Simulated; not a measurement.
# BaRuLu2O5, PBEsol: a self-consistent calculation at fixed positions

Program: an electronic-structure code (development build), plane waves with its own PAW datasets. The cell is a known structure type with other elements put in, at an estimated volume. It was generated, and needn't be a real material.

## Input

Lengths are in Å, energies in eV and positions fractional. Keys for the starting density, mixing and convergence are left out.

```yaml
crystal:
  lattice:
    - [0.0, 5.68342443, 0.0]
    - [3.7118851, 0.0, 0.0]
    - [1.85594305, 2.84171271, -5.58406015]
  atoms:
    - { symbol: Ba, position: [0.0, 0.0, 0.0] }
    - { symbol: Ru, position: [0.5, 0.5, 0.0] }
    - { symbol: Lu, position: [0.7029, 0.2029, 0.5942] }
    - { symbol: Lu, position: [0.2971, 0.7971, 0.4058] }
    - { symbol: O, position: [0.112, 0.352, 0.296] }
    - { symbol: O, position: [0.592, 0.352, 0.296] }
    - { symbol: O, position: [0.888, 0.648, 0.704] }
    - { symbol: O, position: [0.408, 0.648, 0.704] }
    - { symbol: O, position: [0.5, 0.0, 0.0] }
kpoints:
  mp_grid: { grid: [4, 5, 3], shift: [0.0, 0.0, 0.0] }
magnetization:
  spin_polarized: false
scf:
  occupations: { method: gaussian, width: 0.0153 }
  lower_state_search: "off"
hamiltonian:
  pseudopotentials: { kind: paw }
  xc: pbesol
basis:
  ecutwfc: 420
```

## Result

- Free energy: -43716.3968 eV per cell, -4857.3774 eV per atom (its zero depends on the PAW datasets)
- Energy extrapolated to zero smearing: -43716.3965 eV per cell
- Valence electrons: 106
- k-points at the start of the run: 31
- Spin: not polarised

Electrons near each atom are the smooth valence density's integral over a sphere (radii in Å: Ba 1.40, Ru 1.40, Lu 1.40, O 0.95). The spheres may overlap, only waves up to 11 Å⁻¹ are summed, and the values aren't ionic charges.

| Atom | Electrons |
|---|---|
| Ba 1 | 7.43 |
| Ru 2 | 16.05 |
| Lu 3 | 23.12 |
| Lu 4 | 23.12 |
| O 5 | 5.66 |
| O 6 | 5.66 |
| O 7 | 5.66 |
| O 8 | 5.66 |
| O 9 | 5.96 |

Long-wave Fourier components of the smooth valence density, as its integral over the cell times exp(-iG·r), in electrons:

| h k l | d, Å | Re | Im |
|---|---|---|---|
| 0 0 1 | 5.584 | -16.5 | 0.00 |
| 1 0 0 | 5.065 | -25.3 | 0.00 |
| 1 0 1 | 5.065 | -25.3 | 0.00 |
| 0 1 1 | 3.522 | -2.41 | 0.00 |
| 0 1 0 | 3.522 | -2.41 | 0.00 |
| 1 0 2 | 3.114 | 17.5 | 0.00 |
| 1 0 -1 | 3.114 | 17.5 | 0.00 |
| 1 -1 0 | 3.108 | -25.1 | 0.00 |
| 1 1 1 | 3.108 | -25.1 | 0.00 |
| 2 0 1 | 2.842 | 32.7 | 0.00 |
| 0 0 2 | 2.792 | 14.4 | 0.00 |
| 1 -1 1 | 2.716 | 33.9 | 0.00 |
| 1 -1 -1 | 2.716 | 33.9 | 0.00 |
| 1 1 0 | 2.716 | 33.9 | 0.00 |

This state isn't known to be the ground state.
